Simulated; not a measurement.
# N2Nb2Cr2, B3LYP: a self-consistent calculation at fixed positions

Program: an electronic-structure code (development build), plane waves with its own PAW datasets. The cell is strained, with displaced atoms. It was generated, and needn't be a real material.

## Input

Lengths are in Å, energies in eV and positions fractional. Keys for the starting density, mixing and convergence are left out.

```yaml
crystal:
  lattice:
    - [2.963786, 0.001318, 0.023411]
    - [0.001318, 2.960729, -0.038962]
    - [0.056975, -0.09482, 7.120437]
  atoms:
    - { symbol: "N", position: [0.996172, 0.49314, 0.349259], spin: 0.0 }
    - { symbol: "N", position: [0.495155, 0.999659, 0.654603], spin: 0.0 }
    - { symbol: Nb, position: [0.005663, 0.506587, 0.670482], spin: 1.0 }
    - { symbol: Nb, position: [0.502067, 0.990709, 0.331839], spin: 1.0 }
    - { symbol: Cr, position: [4.0e-06, 0.485376, 0.086702], spin: 3.0 }
    - { symbol: Cr, position: [0.515178, 0.995902, 0.912874], spin: 3.0 }
kpoints:
  mp_grid: { grid: [6, 6, 3], shift: [0, 0, 0] }
magnetization:
  spin_polarized: true
scf:
  occupations: { method: fermi_dirac, width: 0.0238 }
hamiltonian:
  pseudopotentials: { kind: paw }
  xc: b3lyp
basis:
  ecutwfc: 420
```

## Result

- Free energy: -16666.4582 eV per cell, -2777.7430 eV per atom (its zero depends on the PAW datasets)
- Energy extrapolated to zero smearing: -16666.4580 eV per cell
- Valence electrons: 64
- k-points at the start of the run: 56
- Spin: collinear
- Total spin moment of the cell: about 0.2 μB

Electrons near each atom are the smooth valence density's integral over a sphere (radii in Å: N 1.02, Nb 1.40, Cr 1.40). The spheres may overlap, only waves up to 11 Å⁻¹ are summed, and the values aren't ionic charges. The spin moments are the program's own, from other spheres that don't overlap.

| Atom | Electrons | Spin moment, μB |
|---|---|---|
| N 1 | 5.36 | 0.03 |
| N 2 | 5.37 | -0.01 |
| Nb 3 | 12.03 | 0.23 |
| Nb 4 | 12.00 | -0.17 |
| Cr 5 | 14.30 | 1.41 |
| Cr 6 | 14.37 | -1.32 |

Long-wave Fourier components of the smooth valence density, as the integral over the cell of the density times exp(-iG·r), in electrons:

| h k l | d, Å | Re | Im |
|---|---|---|---|
| 0 0 1 | 7.118 | 5.76 | 0.18 |
| 0 0 2 | 3.559 | -1.48 | 0.21 |
| 1 0 0 | 2.963 | 0.04 | 0.73 |
| 0 1 0 | 2.960 | 0.02 | -0.07 |
| 0 1 -1 | 2.759 | 0.59 | -4.37 |
| 1 0 1 | 2.751 | 0.03 | -2.83 |
| 1 0 -1 | 2.720 | 0.09 | 4.45 |
| 0 1 1 | 2.708 | -0.56 | 2.97 |
| 0 0 3 | 2.373 | 14.1 | -0.41 |
| 0 1 -2 | 2.306 | 0.73 | -17.0 |
| 1 0 2 | 2.295 | -0.93 | -16.1 |
| 1 0 -2 | 2.260 | 1.02 | 16.5 |
| 0 1 2 | 2.247 | -0.76 | 15.6 |
| 1 1 0 | 2.095 | -26.5 | -0.26 |

This state isn't known to be the ground state. A hybrid can settle in a wrong state on a partly filled d or f shell, so these values are doubtful.
